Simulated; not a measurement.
# Yb4Mn4Si4, PBE: a self-consistent calculation at fixed positions

Program: an electronic-structure code (development build), plane waves with its own PAW datasets. The cell is disordered. It was generated, and needn't be a real material.

## Input

Lengths are in Å, energies in eV and positions fractional. Keys for the starting density, mixing and convergence are left out.

```yaml
crystal:
  lattice:
    - [6.554018, -0.724821, -0.084683]
    - [-0.142007, 6.429238, -0.18754]
    - [2.039631, -1.496691, 5.659784]
  atoms:
    - { symbol: Yb, position: [0.880839, 0.220155, 0.306006] }
    - { symbol: Yb, position: [0.438221, 0.54012, 0.90636] }
    - { symbol: Yb, position: [0.887417, 0.595048, 0.002262] }
    - { symbol: Yb, position: [0.136267, 0.85556, 0.35183] }
    - { symbol: Mn, position: [0.021563, 0.160964, 0.800442] }
    - { symbol: Mn, position: [0.670876, 0.984515, 0.711951] }
    - { symbol: Mn, position: [0.449856, 0.206746, 0.136333] }
    - { symbol: Mn, position: [0.428652, 0.152461, 0.552482] }
    - { symbol: Si, position: [0.579488, 0.890769, 0.185969] }
    - { symbol: Si, position: [0.148954, 0.501723, 0.50863] }
    - { symbol: Si, position: [0.225866, 0.956432, 0.927484] }
    - { symbol: Si, position: [0.428844, 0.74626, 0.521367] }
kpoints:
  mp_grid: { grid: [3, 3, 3], shift: [0.0, 0.0, 0.5] }
magnetization:
  spin_polarized: false
scf:
  occupations: { method: fermi_dirac }
  lower_state_search: "off"
hamiltonian:
  pseudopotentials: { kind: paw }
  xc: pbe
basis:
  ecutwfc: 420
```

## Result

- Free energy: -73314.2695 eV per cell, -6109.5225 eV per atom (its zero depends on the PAW datasets)
- Energy extrapolated to zero smearing: -73313.8989 eV per cell
- Valence electrons: 172
- k-points at the start of the run: 14
- Spin: not polarised

Electrons near each atom are the smooth valence density's integral over a sphere (radii in Å: Yb 1.40, Mn 1.40, Si 1.40). The spheres may overlap, only waves up to 11 Å⁻¹ are summed, and the values aren't ionic charges.

| Atom | Electrons |
|---|---|
| Yb 1 | 22.13 |
| Yb 2 | 22.13 |
| Yb 3 | 22.15 |
| Yb 4 | 22.34 |
| Mn 5 | 14.39 |
| Mn 6 | 14.33 |
| Mn 7 | 14.41 |
| Mn 8 | 14.58 |
| Si 9 | 3.67 |
| Si 10 | 3.36 |
| Si 11 | 3.49 |
| Si 12 | 3.66 |

Long-wave Fourier components of the smooth valence density, as its integral over the cell times exp(-iG·r), in electrons:

| h k l | d, Å | Re | Im |
|---|---|---|---|
| 1 0 0 | 6.192 | 5.00 | -1.06 |
| 0 1 0 | 6.180 | 13.2 | -15.5 |
| 0 0 1 | 5.645 | 13.9 | -6.24 |
| 1 0 1 | 5.056 | -7.71 | -9.59 |
| 0 1 -1 | 4.801 | -37.4 | 16.1 |
| 1 -1 1 | 4.519 | -8.36 | 19.3 |
| 1 -1 0 | 4.468 | -5.53 | -9.81 |
| 1 1 0 | 4.286 | 14.0 | 2.71 |
| 0 1 1 | 3.734 | -43.4 | 3.51 |
| 1 0 -1 | 3.632 | -0.83 | 30.1 |
| 1 1 1 | 3.500 | -14.3 | -18.8 |
| 1 1 -1 | 3.334 | -5.90 | 13.3 |
| 2 0 1 | 3.178 | 25.1 | 33.9 |
| 2 0 0 | 3.096 | 32.9 | 29.4 |

This state isn't known to be the ground state.
